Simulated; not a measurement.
# Mg2Sb2Sr, PBE with spin-orbit coupling: a self-consistent calculation at fixed positions

Program: an electronic-structure code (development build), plane waves with its own PAW datasets. The cell is strained, with displaced atoms. It was generated, and needn't be a real material.

## Input

Lengths are in Å, energies in eV and positions fractional. Keys for the starting density, mixing and convergence are left out.

```yaml
crystal:
  lattice:
    - [4.538401, -0.086288, -0.013475]
    - [-2.343928, 4.092154, -0.082345]
    - [-0.022449, -0.171367, 8.121696]
  atoms:
    - { symbol: Mg, position: [0.343558, 0.683141, 0.605375] }
    - { symbol: Mg, position: [0.595142, 0.261948, 0.387385] }
    - { symbol: Sb, position: [0.336873, 0.63005, 0.211853] }
    - { symbol: Sb, position: [0.710023, 0.370004, 0.764078] }
    - { symbol: Sr, position: [0.022444, 0.077123, 0.985149] }
kpoints:
  mp_grid: { grid: [5, 5, 3], shift: [0.0, 0.0, 0.0] }
magnetization:
  noncollinear: true
  spin_orbit: true
scf:
  occupations: { method: fermi_dirac }
hamiltonian:
  pseudopotentials: { kind: paw_fr }
  xc: pbe
basis:
  ecutwfc: 420
```

## Result

- Free energy: -20368.9341 eV per cell, -4073.7868 eV per atom (its zero depends on the PAW datasets)
- Energy extrapolated to zero smearing: -20368.9319 eV per cell
- Valence electrons: 60
- k-points at the start of the run: 38
- Spin: spinor wavefunctions, with every site's spin moment under 0.01 μB

Electrons near each atom are the smooth valence density's integral over a sphere (radii in Å: Mg 1.40, Sb 1.40, Sr 1.40). The spheres may overlap, only waves up to 11 Å⁻¹ are summed, and the values aren't ionic charges.

| Atom | Electrons |
|---|---|
| Mg 1 | 8.83 |
| Mg 2 | 8.80 |
| Sb 3 | 13.25 |
| Sb 4 | 13.26 |
| Sr 5 | 8.13 |

Long-wave Fourier components of the smooth valence density, as its integral over the cell times exp(-iG·r), in electrons:

| h k l | d, Å | Re | Im |
|---|---|---|---|
| 0 0 1 | 8.116 | -1.25 | 0.80 |
| 0 0 2 | 4.058 | -11.6 | -1.89 |
| 0 1 0 | 4.044 | -13.5 | -3.55 |
| 1 -1 0 | 4.021 | -11.2 | 3.25 |
| 1 0 0 | 3.894 | -13.1 | -1.69 |
| 0 1 -1 | 3.684 | -0.33 | -0.01 |
| 1 -1 1 | 3.626 | 20.1 | 1.05 |
| 1 -1 -1 | 3.582 | 0.39 | 5.74 |
| 0 1 1 | 3.559 | 11.1 | -2.44 |
| 1 0 -1 | 3.548 | 23.5 | -4.84 |
| 1 0 1 | 3.475 | 0.60 | 4.31 |
| 0 1 -2 | 2.929 | -3.15 | -5.69 |
| 1 -1 2 | 2.878 | 25.6 | 2.93 |
| 1 0 -2 | 2.848 | 22.4 | -3.55 |

This state isn't known to be the ground state.
